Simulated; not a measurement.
# NPu, r2SCAN: a self-consistent calculation at fixed positions

Program: an electronic-structure code (development build), plane waves with its own PAW datasets. The cell matches entry 1537834 of the Crystallography Open Database, at 1.042 times its volume per atom.

## Input

Lengths are in Å, energies in eV and positions fractional. Keys for the starting density, mixing and convergence are left out.

```yaml
crystal:
  lattice:
    - [0.0, 2.492628, 2.492628]
    - [2.492628, 0.0, 2.492628]
    - [2.492628, 2.492628, 0.0]
  atoms:
    - { symbol: "N", position: [0.5, 0.5, 0.5] }
    - { symbol: Pu, position: [0.0, 0.0, 0.0] }
kpoints:
  mp_grid: { grid: [6, 6, 6], shift: [0.0, 0.0, 0.0] }
magnetization:
  spin_polarized: false
scf:
  occupations: { method: fermi_dirac }
  lower_state_search: "off"
hamiltonian:
  pseudopotentials: { kind: paw }
  xc: r2scan
basis:
  ecutwfc: 500
```

## Result

- Free energy: -15463.7272 eV per cell, -7731.8636 eV per atom (its zero depends on the PAW datasets)
- Energy extrapolated to zero smearing: -15463.6061 eV per cell
- Valence electrons: 21
- k-points at the start of the run: 16
- Spin: not polarised

Electrons near each atom are the smooth valence density's integral over a sphere (radii in Å: N 1.02, Pu 1.40). The spheres may overlap, only waves up to 11 Å⁻¹ are summed, and the values aren't ionic charges.

| Atom | Electrons |
|---|---|
| N 1 | 4.84 |
| Pu 2 | 13.26 |

Long-wave Fourier components of the smooth valence density, as the integral over the cell of the density times exp(-iG·r), in electrons:

| h k l | d, Å | Re | Im |
|---|---|---|---|
| 0 0 1 | 2.878 | 3.61 | 0.00 |
| 0 1 0 | 2.878 | 3.61 | 0.00 |
| 1 0 0 | 2.878 | 3.61 | 0.00 |
| 1 1 1 | 2.878 | 3.61 | 0.00 |
| 0 1 1 | 2.493 | 8.39 | 0.00 |
| 1 0 1 | 2.493 | 8.39 | 0.00 |
| 1 1 0 | 2.493 | 8.39 | 0.00 |
| 0 1 -1 | 1.763 | 3.80 | 0.00 |
| 1 0 -1 | 1.763 | 3.80 | 0.00 |
| 1 1 2 | 1.763 | 3.80 | 0.00 |
| 1 2 1 | 1.763 | 3.80 | 0.00 |
| 1 -1 0 | 1.763 | 3.80 | 0.00 |
| 2 1 1 | 1.763 | 3.80 | 0.00 |
| 0 1 2 | 1.503 | 0.11 | 0.00 |

A later search on this cell and these settings reached a state 24 meV per atom lower, so the state above isn't the ground state.
